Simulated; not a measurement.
# KClO3, a composed functional: a self-consistent calculation at fixed positions

Program: an electronic-structure code (development build), plane waves with its own PAW datasets. The cell is a known structure type with other elements put in, at an estimated volume, with no exact symmetry. It was generated, and needn't be a real material.

## Input

Lengths are in Å, energies in eV and positions fractional. Keys for the starting density, mixing and convergence are left out.

```yaml
crystal:
  lattice:
    - [4.47594916, 0.04612983, 0.08369424]
    - [0.35824615, 4.32556749, 0.09423869]
    - [0.3985417, 0.37328099, 4.46294477]
  atoms:
    - { symbol: K, position: [0.011983, 0.000951, 0.986884] }
    - { symbol: Cl, position: [0.4924, 0.497584, 0.513105] }
    - { symbol: O, position: [0.589132, 0.578058, 0.129148] }
    - { symbol: O, position: [0.1179, 0.59276, 0.597028] }
    - { symbol: O, position: [0.59411, 0.114176, 0.540086] }
kpoints:
  mp_grid: { grid: [4, 4, 4], shift: [0.5, 0.0, 0.0] }
magnetization:
  spin_polarized: false
scf:
  occupations: { method: fermi_dirac }
  lower_state_search: "off"
hamiltonian:
  pseudopotentials: { kind: paw }
  xc: { exchange: { slater: 0.65, rpw86: 0.35 }, correlation: lda }
basis:
  ecutwfc: 420
```

## Result

- Free energy: -4279.5927 eV per cell, -855.9185 eV per atom (its zero depends on the PAW datasets)
- Energy extrapolated to zero smearing: -4279.5927 eV per cell
- Valence electrons: 34
- k-points at the start of the run: 32
- Spin: not polarised

Electrons near each atom are the smooth valence density's integral over a sphere (radii in Å: K 1.40, Cl 1.28, O 0.95). The spheres may overlap, only waves up to 11 Å⁻¹ are summed, and the values aren't ionic charges.

| Atom | Electrons |
|---|---|
| K 1 | 7.82 |
| Cl 2 | 6.92 |
| O 3 | 5.51 |
| O 4 | 5.54 |
| O 5 | 5.56 |

Long-wave Fourier components of the smooth valence density, as the integral over the cell of the density times exp(-iG·r), in electrons:

| h k l | d, Å | Re | Im |
|---|---|---|---|
| 0 0 1 | 4.446 | -3.81 | 1.43 |
| 1 0 0 | 4.436 | -3.03 | 1.49 |
| 0 1 0 | 4.300 | -3.07 | 1.82 |
| 1 0 1 | 3.308 | 10.2 | 5.53 |
| 0 1 1 | 3.263 | 6.75 | 4.16 |
| 1 1 0 | 3.222 | 8.77 | 4.63 |
| 1 0 -1 | 2.996 | 3.47 | -2.36 |
| 1 -1 0 | 2.968 | 3.63 | -0.39 |
| 0 1 -1 | 2.944 | 4.25 | 0.56 |
| 1 1 1 | 2.816 | -0.70 | -11.9 |
| 1 -1 -1 | 2.474 | 11.5 | 4.74 |
| 1 -1 1 | 2.463 | 10.6 | -5.76 |
| 1 1 -1 | 2.442 | 10.0 | -7.52 |
| 0 0 2 | 2.223 | 9.10 | -8.02 |

This state isn't known to be the ground state.
